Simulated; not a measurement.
# F6MnSn, PBE: a self-consistent calculation at fixed positions

Program: an electronic-structure code (development build), plane waves with its own PAW datasets. The cell is a known structure type with other elements put in, then strained and with its atoms displaced. It was generated, and needn't be a real material.

## Input

Lengths are in Å, energies in eV and positions fractional. Keys for the starting density, mixing and convergence are left out.

```yaml
crystal:
  lattice:
    - [5.306032, 0.117899, -0.014168]
    - [-2.550912, 4.528934, 0.095718]
    - [-2.631584, 1.561382, 4.887135]
  atoms:
    - { symbol: F, position: [0.351713, 0.914009, 0.280457] }
    - { symbol: F, position: [0.039966, 0.166008, 0.227244] }
    - { symbol: F, position: [0.822616, 0.611145, 0.202438] }
    - { symbol: F, position: [0.608314, 0.00444, 0.789128] }
    - { symbol: F, position: [0.976605, 0.723696, 0.763479] }
    - { symbol: F, position: [0.236183, 0.399299, 0.723158] }
    - { symbol: Mn, position: [0.433469, 0.421998, 0.497551] }
    - { symbol: Sn, position: [0.042216, 0.981351, 0.036103] }
kpoints:
  mp_grid: { grid: [4, 4, 4], shift: [0.5, 0.0, 0.0] }
magnetization:
  spin_polarized: false
scf:
  occupations: { method: methfessel_paxton, width: 0.0378 }
  lower_state_search: "off"
hamiltonian:
  pseudopotentials: { kind: paw }
  xc: pbe
basis:
  ecutwfc: 420
```

## Result

- Free energy: -14767.1333 eV per cell, -1845.8917 eV per atom (its zero depends on the PAW datasets)
- Energy extrapolated to zero smearing: -14767.1317 eV per cell
- Valence electrons: 71
- k-points at the start of the run: 32
- Spin: not polarised

Electrons near each atom are the smooth valence density's integral over a sphere (radii in Å: F 0.96, Mn 1.40, Sn 1.40). The spheres may overlap, only waves up to 11 Å⁻¹ are summed, and the values aren't ionic charges.

| Atom | Electrons |
|---|---|
| F 1 | 6.92 |
| F 2 | 6.82 |
| F 3 | 6.83 |
| F 4 | 6.65 |
| F 5 | 6.60 |
| F 6 | 6.67 |
| Mn 7 | 13.80 |
| Sn 8 | 14.07 |

Long-wave Fourier components of the smooth valence density, as its integral over the cell times exp(-iG·r), in electrons:

| h k l | d, Å | Re | Im |
|---|---|---|---|
| 0 0 1 | 4.848 | 0.50 | -2.28 |
| 1 0 0 | 4.474 | 5.88 | -9.89 |
| 1 -1 -1 | 4.331 | 4.80 | 0.12 |
| 0 1 0 | 4.323 | 3.31 | -0.24 |
| 0 1 1 | 3.945 | 19.2 | 1.88 |
| 1 0 -1 | 3.911 | 21.4 | 11.5 |
| 1 -1 0 | 3.787 | 18.4 | -5.48 |
| 1 0 1 | 2.891 | 17.6 | 1.82 |
| 1 -1 -2 | 2.863 | 19.0 | 6.79 |
| 0 1 -1 | 2.796 | 16.7 | 11.0 |
| 1 1 0 | 2.699 | 0.51 | 6.51 |
| 2 -1 -1 | 2.651 | -1.29 | 2.06 |
| 1 -2 -1 | 2.597 | 7.27 | -1.22 |
| 0 1 2 | 2.499 | -6.58 | -3.22 |

This state isn't known to be the ground state.
